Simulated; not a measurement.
# NbO8P2CsPb2Cd2Li4, r2SCAN: a self-consistent calculation at fixed positions

Program: an electronic-structure code (development build), plane waves with its own PAW datasets. The cell is a stack of two films. It was generated, and needn't be a real material.

## Input

Lengths are in Å, energies in eV and positions fractional. Keys for the starting density, mixing and convergence are left out.

```yaml
crystal:
  lattice:
    - [4.957937, -0.00627, 0.010799]
    - [2.390544, 4.328357, 0.036553]
    - [0.037568, 0.124535, 16.919052]
  atoms:
    - { symbol: Nb, position: [0.452765, 0.235365, 0.402415] }
    - { symbol: O, position: [0.243267, 0.046404, 0.451036] }
    - { symbol: O, position: [0.664106, 0.442861, 0.361467] }
    - { symbol: O, position: [0.088813, 0.869997, 0.049275] }
    - { symbol: O, position: [0.755825, 0.527305, 0.211618] }
    - { symbol: O, position: [0.775207, 0.011547, 0.488939] }
    - { symbol: O, position: [0.653631, 0.917849, 0.330855] }
    - { symbol: O, position: [0.131477, 0.448474, 0.330259] }
    - { symbol: O, position: [0.240726, 0.557271, 0.489372] }
    - { symbol: P, position: [0.103743, 0.881927, 0.512126] }
    - { symbol: P, position: [0.791661, 0.581069, 0.29643] }
    - { symbol: Cs, position: [0.406695, 0.225677, 0.124674] }
    - { symbol: Pb, position: [0.375667, 0.878586, 0.697845] }
    - { symbol: Pb, position: [0.694084, 0.199709, 0.905966] }
    - { symbol: Cd, position: [0.6932, 0.192299, 0.594253] }
    - { symbol: Cd, position: [0.044839, 0.546488, 0.803092] }
    - { symbol: Li, position: [0.026482, 0.551607, 0.642288] }
    - { symbol: Li, position: [0.347301, 0.865659, 0.851336] }
    - { symbol: Li, position: [0.672516, 0.212906, 0.747554] }
    - { symbol: Li, position: [0.033913, 0.533676, 0.955609] }
kpoints:
  mp_grid: { grid: [4, 4, 1], shift: [0.5, 0.0, 0.0] }
magnetization:
  spin_polarized: false
scf:
  occupations: { method: gaussian, width: 0.0511 }
  lower_state_search: "off"
hamiltonian:
  pseudopotentials: { kind: paw }
  xc: r2scan
basis:
  ecutwfc: 500
```

## Result

- Free energy: -57518.9734 eV per cell, -2875.9487 eV per atom (its zero depends on the PAW datasets)
- Energy extrapolated to zero smearing: -57518.9709 eV per cell
- Valence electrons: 160
- k-points at the start of the run: 8
- Spin: not polarised

Electrons near each atom are the smooth valence density's integral over a sphere (radii in Å: Nb 1.40, O 0.95, P 1.39, Cs 1.40, Pb 1.40, Cd 1.40, Li 1.40). The spheres may overlap, only waves up to 11 Å⁻¹ are summed, and the values aren't ionic charges.

| Atom | Electrons |
|---|---|
| Nb 1 | 12.38 |
| O 2 | 5.92 |
| O 3 | 5.99 |
| O 4 | 5.37 |
| O 5 | 5.86 |
| O 6 | 6.13 |
| O 7 | 6.00 |
| O 8 | 5.99 |
| O 9 | 6.05 |
| P 10 | 8.76 |
| P 11 | 9.29 |
| Cs 12 | 6.68 |
| Pb 13 | 12.08 |
| Pb 14 | 12.02 |
| Cd 15 | 19.09 |
| Cd 16 | 18.75 |
| Li 17 | 2.62 |
| Li 18 | 2.69 |
| Li 19 | 2.79 |
| Li 20 | 2.55 |

Long-wave Fourier components of the smooth valence density, as its integral over the cell times exp(-iG·r), in electrons:

| h k l | d, Å | Re | Im |
|---|---|---|---|
| 0 0 1 | 16.918 | -30.6 | 15.8 |
| 0 0 2 | 8.459 | -1.43 | 18.7 |
| 0 0 3 | 5.639 | -3.51 | -7.04 |
| 1 0 0 | 4.343 | -4.52 | 9.80 |
| 0 1 0 | 4.331 | -1.71 | -19.2 |
| 1 1 0 | 4.262 | -0.93 | 29.7 |
| 0 0 4 | 4.229 | -14.3 | -10.4 |
| 0 1 1 | 4.210 | -13.8 | 15.6 |
| 1 0 -1 | 4.210 | 12.4 | -14.0 |
| 1 0 1 | 4.203 | 18.0 | 6.49 |
| 0 1 -1 | 4.181 | -6.94 | 6.67 |
| 1 1 1 | 4.144 | -12.3 | 1.23 |
| 1 1 -1 | 4.122 | 2.26 | -16.5 |
| 0 1 2 | 3.878 | 25.9 | -32.2 |

This state isn't known to be the ground state.
